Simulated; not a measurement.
# Pd4As4Se4Tl2Ti2P2S10, r2SCAN: a self-consistent calculation at fixed positions

Program: an electronic-structure code (development build), plane waves with its own PAW datasets. The cell is a stack of two films. It was generated, and needn't be a real material.

## Input

Lengths are in Å, energies in eV and positions fractional. Keys for the starting density, mixing and convergence are left out.

```yaml
crystal:
  lattice:
    - [6.55659, -0.002999, -0.114134]
    - [-0.632388, -8.683908, 0.100489]
    - [-0.225775, -0.124173, 12.699644]
  atoms:
    - { symbol: Pd, position: [0.953062, 0.259012, 0.061684] }
    - { symbol: Pd, position: [0.419131, 0.033661, 0.219881] }
    - { symbol: Pd, position: [0.480721, 0.489795, 0.211957] }
    - { symbol: Pd, position: [0.969882, 0.739876, 0.04111] }
    - { symbol: As, position: [0.559107, 0.842282, 0.044424] }
    - { symbol: As, position: [0.818521, 0.497261, 0.142426] }
    - { symbol: As, position: [0.071556, 0.875319, 0.221963] }
    - { symbol: As, position: [0.371897, 0.246014, 0.129586] }
    - { symbol: Se, position: [0.302205, 0.628525, 0.053833] }
    - { symbol: Se, position: [0.133107, 0.508609, 0.303516] }
    - { symbol: Se, position: [0.817767, 0.138399, 0.215269] }
    - { symbol: Se, position: [0.55387, 0.756887, 0.312696] }
    - { symbol: Tl, position: [0.211991, 0.885638, 0.892399] }
    - { symbol: Tl, position: [0.717317, 0.927973, 0.579519] }
    - { symbol: Ti, position: [0.455395, 0.34407, 0.902625] }
    - { symbol: Ti, position: [0.507403, 0.473642, 0.586021] }
    - { symbol: P, position: [0.664027, 0.662524, 0.787311] }
    - { symbol: P, position: [0.265602, 0.170766, 0.6674] }
    - { symbol: S, position: [0.375541, 0.575154, 0.755691] }
    - { symbol: S, position: [0.579247, 0.258443, 0.698328] }
    - { symbol: S, position: [0.387497, 0.633527, 0.459084] }
    - { symbol: S, position: [0.731614, 0.375708, 0.413116] }
    - { symbol: S, position: [0.789096, 0.542717, 0.896519] }
    - { symbol: S, position: [0.172989, 0.346717, 0.552424] }
    - { symbol: S, position: [0.166434, 0.220825, 0.825702] }
    - { symbol: S, position: [0.808446, 0.589911, 0.647089] }
    - { symbol: S, position: [0.731994, 0.881568, 0.819638] }
    - { symbol: S, position: [0.228854, 0.960195, 0.636133] }
kpoints:
  mp_grid: { grid: [3, 2, 2], shift: [0.0, 0.0, 0.0] }
magnetization:
  spin_polarized: false
scf:
  occupations: { method: gaussian, width: 0.0128 }
  lower_state_search: "off"
hamiltonian:
  pseudopotentials: { kind: paw }
  xc: r2scan
basis:
  ecutwfc: 500
```

## Result

- Free energy: -107819.1102 eV per cell, -3850.6825 eV per atom (its zero depends on the PAW datasets)
- Energy extrapolated to zero smearing: -107819.1096 eV per cell
- Valence electrons: 316
- k-points at the start of the run: 8
- Spin: not polarised

Electrons near each atom are the smooth valence density's integral over a sphere (radii in Å: Pd 1.40, As 1.40, Se 1.40, Tl 1.40, Ti 1.40, P 1.39, S 1.32). The spheres may overlap, only waves up to 11 Å⁻¹ are summed, and the values aren't ionic charges.

| Atom | Electrons |
|---|---|
| Pd 1 | 17.16 |
| Pd 2 | 17.34 |
| Pd 3 | 17.33 |
| Pd 4 | 17.27 |
| As 5 | 13.77 |
| As 6 | 13.88 |
| As 7 | 13.62 |
| As 8 | 14.16 |
| Se 9 | 15.07 |
| Se 10 | 14.71 |
| Se 11 | 14.88 |
| Se 12 | 14.84 |
| Tl 13 | 11.24 |
| Tl 14 | 11.13 |
| Ti 15 | 10.52 |
| Ti 16 | 11.12 |
| P 17 | 5.87 |
| P 18 | 5.37 |
| S 19 | 5.51 |
| S 20 | 5.42 |
| S 21 | 5.30 |
| S 22 | 4.94 |
| S 23 | 5.62 |
| S 24 | 5.30 |
| S 25 | 5.41 |
| S 26 | 5.44 |
| S 27 | 5.47 |
| S 28 | 5.55 |

Long-wave Fourier components of the smooth valence density, as its integral over the cell times exp(-iG·r), in electrons:

| h k l | d, Å | Re | Im |
|---|---|---|---|
| 0 0 1 | 12.692 | 65.1 | -69.1 |
| 0 1 0 | 8.683 | -26.6 | 16.7 |
| 0 1 1 | 7.234 | 3.97 | 12.6 |
| 0 1 -1 | 7.100 | 0.21 | -0.61 |
| 1 0 0 | 6.537 | -32.4 | -8.44 |
| 0 0 2 | 6.346 | -25.9 | -62.3 |
| 1 0 -1 | 5.893 | 19.4 | -8.25 |
| 1 0 1 | 5.733 | 14.4 | -10.8 |
| 1 -1 0 | 5.412 | 15.0 | 4.58 |
| 0 1 2 | 5.173 | -29.5 | 12.5 |
| 0 1 -2 | 5.075 | 7.25 | 15.8 |
| 1 -1 -1 | 5.052 | -26.4 | -44.6 |
| 1 1 0 | 5.051 | 8.32 | -0.77 |
| 1 -1 1 | 4.907 | 4.91 | 8.80 |

This state isn't known to be the ground state.
